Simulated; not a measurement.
# F6Sr2GdHgSn2Cd2P4, PBE: a self-consistent calculation at fixed positions

Program: an electronic-structure code (development build), plane waves with its own PAW datasets. The cell is a stack of two films. It was generated, and needn't be a real material.

## Input

Lengths are in Å, energies in eV and positions fractional. Keys for the starting density, mixing and convergence are left out.

```yaml
crystal:
  lattice:
    - [6.09847, 0.023959, -0.046779]
    - [-0.023959, -6.164263, 0.022184]
    - [-0.080147, -0.038008, 10.574682]
  atoms:
    - { symbol: F, position: [0.805478, 0.318549, 0.118046] }
    - { symbol: F, position: [0.504687, 0.035621, 0.312458] }
    - { symbol: F, position: [0.335875, 0.751234, 0.103152] }
    - { symbol: F, position: [0.105989, 0.540016, 0.338447] }
    - { symbol: F, position: [0.349476, 0.260139, 0.085957] }
    - { symbol: F, position: [0.819335, 0.763921, 0.087607] }
    - { symbol: Sr, position: [0.570311, 0.491666, 0.322942] }
    - { symbol: Sr, position: [0.030655, 0.029384, 0.316111] }
    - { symbol: Gd, position: [0.114932, 0.531904, 0.105678] }
    - { symbol: Hg, position: [0.565873, 0.99183, 0.123703] }
    - { symbol: Sn, position: [0.426133, 0.772992, 0.780608] }
    - { symbol: Sn, position: [0.420093, 0.271778, 0.53812] }
    - { symbol: Cd, position: [0.987185, 0.295731, 0.758432] }
    - { symbol: Cd, position: [0.928423, 0.7966, 0.525743] }
    - { symbol: P, position: [0.217886, 0.496499, 0.652545] }
    - { symbol: P, position: [0.207371, 0.962465, 0.925918] }
    - { symbol: P, position: [0.635514, 0.019896, 0.672083] }
    - { symbol: P, position: [0.690879, 0.546621, 0.913888] }
kpoints:
  mp_grid: { grid: [3, 3, 2], shift: [0.0, 0.0, 0.0] }
magnetization:
  spin_polarized: false
scf:
  occupations: { method: fermi_dirac }
  lower_state_search: "off"
hamiltonian:
  pseudopotentials: { kind: paw }
  xc: pbe
basis:
  ecutwfc: 420
```

## Result

- Free energy: -66655.7460 eV per cell, -3703.0970 eV per atom (its zero depends on the PAW datasets)
- Energy extrapolated to zero smearing: -66655.2181 eV per cell
- Valence electrons: 188
- k-points at the start of the run: 10
- Spin: not polarised

Electrons near each atom are the smooth valence density's integral over a sphere (radii in Å: F 0.96, Sr 1.40, Gd 1.40, Hg 1.40, Sn 1.40, Cd 1.40, P 1.39). The spheres may overlap, only waves up to 11 Å⁻¹ are summed, and the values aren't ionic charges.

| Atom | Electrons |
|---|---|
| F 1 | 6.67 |
| F 2 | 6.70 |
| F 3 | 6.86 |
| F 4 | 6.65 |
| F 5 | 6.71 |
| F 6 | 6.69 |
| Sr 7 | 8.02 |
| Sr 8 | 7.99 |
| Gd 9 | 16.20 |
| Hg 10 | 18.80 |
| Sn 11 | 12.57 |
| Sn 12 | 12.59 |
| Cd 13 | 18.83 |
| Cd 14 | 18.74 |
| P 15 | 4.98 |
| P 16 | 4.29 |
| P 17 | 4.58 |
| P 18 | 4.11 |

Long-wave Fourier components of the smooth valence density, as its integral over the cell times exp(-iG·r), in electrons:

| h k l | d, Å | Re | Im |
|---|---|---|---|
| 0 0 1 | 10.574 | 10.3 | -17.6 |
| 0 1 0 | 6.164 | 0.14 | 4.19 |
| 1 0 0 | 6.098 | 2.90 | -6.79 |
| 0 1 1 | 5.342 | 3.24 | -2.71 |
| 1 0 -1 | 5.317 | -13.0 | -15.1 |
| 0 1 -1 | 5.309 | -8.49 | 6.48 |
| 0 0 2 | 5.287 | -4.90 | -38.5 |
| 1 0 1 | 5.248 | -8.42 | 8.47 |
| 1 -1 0 | 4.352 | -21.2 | 11.8 |
| 1 1 0 | 4.318 | -28.2 | 17.7 |
| 1 -1 -1 | 4.047 | -17.6 | 14.1 |
| 0 1 2 | 4.027 | 1.89 | 12.8 |
| 1 0 -2 | 4.025 | -0.19 | -2.35 |
| 1 1 -1 | 4.006 | -37.4 | -33.4 |

This state isn't known to be the ground state.
